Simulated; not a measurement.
# Br6Rb2V2, r2SCAN: a self-consistent calculation at fixed positions

Program: an electronic-structure code (development build), plane waves with its own PAW datasets. The cell is a known structure type with other elements put in, at an estimated volume. It was generated, and needn't be a real material.

## Input

Lengths are in Å, energies in eV and positions fractional. Keys for the starting density, mixing and convergence are left out.

```yaml
crystal:
  lattice:
    - [3.65657052, 6.3333601, 0.0]
    - [-3.65657052, 6.3333601, 0.0]
    - [0.0, 0.0, 6.09411402]
  atoms:
    - { symbol: Br, position: [0.159, 0.159, 0.25] }
    - { symbol: Br, position: [0.841, 0.318, 0.75] }
    - { symbol: Br, position: [0.682, 0.159, 0.25] }
    - { symbol: Br, position: [0.841, 0.841, 0.75] }
    - { symbol: Br, position: [0.159, 0.682, 0.25] }
    - { symbol: Br, position: [0.318, 0.841, 0.75] }
    - { symbol: Rb, position: [0.3333, 0.3334, 0.75] }
    - { symbol: Rb, position: [0.6666, 0.6667, 0.25] }
    - { symbol: V, position: [0.0, 0.0, 0.0] }
    - { symbol: V, position: [0.0, 0.0, 0.5] }
kpoints:
  mp_grid: { grid: [3, 3, 3], shift: [0.0, 0.0, 0.5] }
magnetization:
  spin_polarized: false
scf:
  occupations: { method: fermi_dirac, width: 0.0658 }
  lower_state_search: "off"
hamiltonian:
  pseudopotentials: { kind: paw }
  xc: r2scan
basis:
  ecutwfc: 500
```

## Result

- Free energy: -29159.0166 eV per cell, -2915.9017 eV per atom (its zero depends on the PAW datasets)
- Energy extrapolated to zero smearing: -29158.8370 eV per cell
- Valence electrons: 86
- k-points at the start of the run: 8
- Spin: not polarised

Electrons near each atom are the smooth valence density's integral over a sphere (radii in Å: Br 1.40, Rb 1.40, V 1.40). The spheres may overlap, only waves up to 11 Å⁻¹ are summed, and the values aren't ionic charges.

| Atom | Electrons |
|---|---|
| Br 1 | 6.22 |
| Br 2 | 6.22 |
| Br 3 | 6.22 |
| Br 4 | 6.22 |
| Br 5 | 6.22 |
| Br 6 | 6.22 |
| Rb 7 | 7.44 |
| Rb 8 | 7.44 |
| V 9 | 12.21 |
| V 10 | 12.21 |

Long-wave Fourier components of the smooth valence density, as its integral over the cell times exp(-iG·r), in electrons:

| h k l | d, Å | Re | Im |
|---|---|---|---|
| 0 1 0 | 6.333 | 23.6 | 0.00 |
| 1 0 0 | 6.333 | 23.6 | 0.00 |
| 1 1 0 | 6.333 | 23.6 | 0.00 |
| 0 1 1 | 4.391 | 3.07 | 0.00 |
| 0 1 -1 | 4.391 | -3.07 | 0.00 |
| 1 0 1 | 4.391 | 3.07 | 0.00 |
| 1 0 -1 | 4.391 | -3.07 | 0.00 |
| 1 1 1 | 4.391 | -3.07 | 0.00 |
| 1 1 -1 | 4.391 | 3.07 | 0.00 |
| 1 -1 0 | 3.657 | 21.4 | 0.01 |
| 1 2 0 | 3.657 | 21.4 | 0.00 |
| 2 1 0 | 3.657 | 21.4 | 0.00 |
| 0 2 0 | 3.167 | 3.52 | 0.00 |
| 2 0 0 | 3.167 | 3.52 | 0.00 |

This state isn't known to be the ground state.
